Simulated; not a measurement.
# LaNiO3, a composed functional: a self-consistent calculation at fixed positions

Program: an electronic-structure code (development build), plane waves with its own PAW datasets. The cell is a known structure type with other elements put in, at an estimated volume. It was generated, and needn't be a real material.

## Input

Lengths are in Å, energies in eV and positions fractional. Keys for the starting density, mixing and convergence are left out.

```yaml
crystal:
  lattice:
    - [3.81883595, 0.0, 0.0]
    - [0.0, 3.81883595, 0.0]
    - [0.0, 0.0, 4.66889656]
  atoms:
    - { symbol: La, position: [0.0, 0.0, 0.0] }
    - { symbol: Ni, position: [0.5, 0.5, 0.5677], spin: 2.0 }
    - { symbol: O, position: [0.5, 0.5, 0.2087] }
    - { symbol: O, position: [0.5, 0.0, 0.6919] }
    - { symbol: O, position: [0.0, 0.5, 0.6919] }
kpoints:
  mp_grid: { grid: [5, 5, 4], shift: [0, 0, 0] }
magnetization:
  spin_polarized: true
scf:
  occupations: { method: fermi_dirac, width: 0.0626 }
hamiltonian:
  pseudopotentials: { kind: paw }
  xc: { exchange: pbesol, correlation: pbesol, exx: { coeff: 0.051 } }
basis:
  ecutwfc: 420
```

## Result

- Free energy: -13659.0894 eV per cell, -2731.8179 eV per atom (its zero depends on the PAW datasets)
- Energy extrapolated to zero smearing: -13659.0810 eV per cell
- Valence electrons: 47
- k-points at the start of the run: 18
- Spin: collinear
- Total spin moment of the cell: about 1.8 μB

Electrons near each atom are the smooth valence density's integral over a sphere (radii in Å: La 1.40, Ni 1.38, O 0.95). The spheres may overlap, only waves up to 11 Å⁻¹ are summed, and the values aren't ionic charges. The spin moments are the program's own, from other spheres that don't overlap.

| Atom | Electrons | Spin moment, μB |
|---|---|---|
| La 1 | 8.22 | 0.01 |
| Ni 2 | 18.53 | 1.12 |
| O 3 | 5.68 | 0.23 |
| O 4 | 5.65 | 0.09 |
| O 5 | 5.65 | 0.09 |

Long-wave Fourier components of the smooth valence density, as the integral over the cell of the density times exp(-iG·r), in electrons:

| h k l | d, Å | Re | Im |
|---|---|---|---|
| 0 0 1 | 4.669 | -9.82 | 11.4 |
| 0 1 0 | 3.819 | -14.2 | 0.00 |
| 1 0 0 | 3.819 | -14.2 | 0.00 |
| 0 1 1 | 2.956 | 14.9 | -1.11 |
| 0 1 -1 | 2.956 | 14.9 | 1.11 |
| 1 0 1 | 2.956 | 14.9 | -1.11 |
| 1 0 -1 | 2.956 | 14.9 | 1.11 |
| 1 1 0 | 2.700 | 11.8 | 0.00 |
| 1 -1 0 | 2.700 | 11.8 | 0.00 |
| 1 1 1 | 2.337 | -4.75 | -5.51 |
| 1 1 -1 | 2.337 | -4.75 | 5.51 |
| 1 -1 1 | 2.337 | -4.75 | -5.51 |
| 1 -1 -1 | 2.337 | -4.75 | 5.51 |
| 0 0 2 | 2.334 | 1.53 | -15.4 |

This state isn't known to be the ground state.
